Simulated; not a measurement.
# Mg2K2Se2, a composed functional: a self-consistent calculation at fixed positions

Program: an electronic-structure code (development build), plane waves with its own PAW datasets. The cell is a known structure type with other elements put in, then strained and with its atoms displaced. It was generated, and needn't be a real material.

## Input

Lengths are in Å, energies in eV and positions fractional. Keys for the starting density, mixing and convergence are left out.

```yaml
crystal:
  lattice:
    - [4.673553, -0.025328, 0.111643]
    - [-0.025328, 4.773613, -0.020356]
    - [0.190295, -0.034697, 8.307906]
  atoms:
    - { symbol: Mg, position: [0.950446, 0.965684, 0.000726] }
    - { symbol: Mg, position: [0.511363, 0.469118, 0.971781] }
    - { symbol: K, position: [0.521844, 0.994707, 0.647207] }
    - { symbol: K, position: [0.918909, 0.406407, 0.374315] }
    - { symbol: Se, position: [0.45723, 0.949692, 0.198447] }
    - { symbol: Se, position: [0.994091, 0.449848, 0.791052] }
kpoints:
  mp_grid: { grid: [2, 2, 1], shift: [0, 0, 0] }
magnetization:
  spin_polarized: false
scf:
  occupations: { method: gaussian, width: 0.1221 }
hamiltonian:
  pseudopotentials: { kind: paw }
  xc:
    exchange: pbe
    correlation: pbe
    exx: { coeff: 0.152, omega: 0.152 }
basis:
  ecutwfc: 420
```

## Result

The hybrid ran on the mesh above. Its free energy and density were then corrected to a 4×4×2 mesh, by adding the change that a PBE run showed between the two meshes.

- Free energy: -17868.2440 eV per cell, -2978.0407 eV per atom (its zero depends on the PAW datasets)
- Valence electrons: 70
- k-points at the start of the run: 4
- Spin: not polarised

Electrons near each atom are the smooth valence density's integral over a sphere (radii in Å: Mg 1.40, K 1.40, Se 1.40). The spheres may overlap, only waves up to 11 Å⁻¹ are summed, and the values aren't ionic charges.

| Atom | Electrons |
|---|---|
| Mg 1 | 8.75 |
| Mg 2 | 8.78 |
| K 3 | 7.84 |
| K 4 | 7.82 |
| Se 5 | 14.92 |
| Se 6 | 14.98 |

Long-wave Fourier components of the smooth valence density, as its integral over the cell times exp(-iG·r), in electrons:

| h k l | d, Å | Re | Im |
|---|---|---|---|
| 0 0 1 | 8.301 | 16.7 | 2.58 |
| 0 1 0 | 4.773 | 1.11 | -3.35 |
| 1 0 0 | 4.670 | -0.71 | 4.24 |
| 1 0 1 | 4.154 | -3.39 | 13.5 |
| 0 1 -1 | 4.152 | -4.53 | 18.9 |
| 0 0 2 | 4.150 | -8.04 | 1.52 |
| 0 1 1 | 4.124 | 6.08 | -13.4 |
| 1 0 -1 | 3.991 | 1.27 | -14.4 |
| 1 -1 0 | 3.356 | -19.5 | 3.92 |
| 1 1 0 | 3.321 | -15.0 | -10.2 |
| 1 0 2 | 3.177 | -3.70 | 23.7 |
| 1 -1 1 | 3.154 | 11.9 | -0.08 |
| 0 1 -2 | 3.145 | -7.59 | 24.0 |
| 0 1 2 | 3.120 | 7.13 | -23.0 |

This state isn't known to be the ground state.
